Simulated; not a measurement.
# Tl4Se6Pb2, PBE: a self-consistent calculation at fixed positions

Program: an electronic-structure code (development build), plane waves with its own PAW datasets. The cell is a crystal's, with a point defect. It was generated, and needn't be a real material.

## Input

Lengths are in Å, energies in eV and positions fractional. Keys for the starting density, mixing and convergence are left out.

```yaml
crystal:
  lattice:
    - [0.057027, 4.130821, -0.094387]
    - [12.240768, -1.894085, -0.016518]
    - [0.594653, 0.188997, -7.674319]
  atoms:
    - { symbol: Tl, position: [0.089619, 0.172106, 0.987173] }
    - { symbol: Se, position: [0.908453, 0.822909, 0.009503] }
    - { symbol: Tl, position: [0.514987, 0.016235, 0.746706] }
    - { symbol: Tl, position: [0.500756, 0.988409, 0.247399] }
    - { symbol: Se, position: [0.338762, 0.670775, 0.784315] }
    - { symbol: Tl, position: [0.651395, 0.327007, 0.219117] }
    - { symbol: Pb, position: [0.146791, 0.296639, 0.718823] }
    - { symbol: Pb, position: [0.848994, 0.700211, 0.278834] }
    - { symbol: Se, position: [0.092711, 0.17836, 0.473593] }
    - { symbol: Se, position: [0.907826, 0.822018, 0.532741] }
    - { symbol: Se, position: [0.719271, 0.428297, 0.706691] }
    - { symbol: Se, position: [0.28455, 0.569306, 0.285852] }
kpoints:
  mp_grid: { grid: [5, 2, 3], shift: [0.0, 0.5, 0.0] }
magnetization:
  spin_polarized: false
scf:
  occupations: { method: fermi_dirac }
  lower_state_search: "off"
hamiltonian:
  pseudopotentials: { kind: paw }
  xc: pbe
basis:
  ecutwfc: 420
```

## Result

- Free energy: -102401.0205 eV per cell, -8533.4184 eV per atom (its zero depends on the PAW datasets)
- Energy extrapolated to zero smearing: -102400.8653 eV per cell
- Valence electrons: 176
- k-points at the start of the run: 15
- Spin: not polarised

Electrons near each atom are the smooth valence density's integral over a sphere (radii in Å: Tl 1.40, Se 1.40, Pb 1.40). The spheres may overlap, only waves up to 11 Å⁻¹ are summed, and the values aren't ionic charges.

| Atom | Electrons |
|---|---|
| Tl 1 | 11.40 |
| Se 2 | 14.89 |
| Tl 3 | 11.13 |
| Tl 4 | 11.13 |
| Se 5 | 14.50 |
| Tl 6 | 11.13 |
| Pb 7 | 12.35 |
| Pb 8 | 12.21 |
| Se 9 | 15.00 |
| Se 10 | 14.81 |
| Se 11 | 14.94 |
| Se 12 | 14.95 |

Long-wave Fourier components of the smooth valence density, as its integral over the cell times exp(-iG·r), in electrons:

| h k l | d, Å | Re | Im |
|---|---|---|---|
| 0 1 0 | 12.225 | 1.65 | 5.12 |
| 0 0 1 | 7.665 | -9.60 | 3.73 |
| 0 1 1 | 6.746 | 15.5 | 3.76 |
| 0 1 -1 | 6.268 | -6.42 | 6.07 |
| 0 2 0 | 6.112 | -26.2 | -1.49 |
| 0 2 1 | 4.981 | -13.3 | -1.49 |
| 0 2 -1 | 4.600 | 11.4 | 4.15 |
| 1 0 0 | 4.085 | 16.1 | -0.41 |
| 0 3 0 | 4.075 | 1.22 | -1.78 |
| 1 -1 0 | 4.053 | 17.8 | 1.86 |
| 0 0 2 | 3.833 | -30.9 | -1.01 |
| 0 1 2 | 3.745 | 27.9 | -0.55 |
| 0 3 1 | 3.726 | 25.5 | 2.18 |
| 1 1 0 | 3.717 | -3.38 | 4.72 |

This state isn't known to be the ground state.
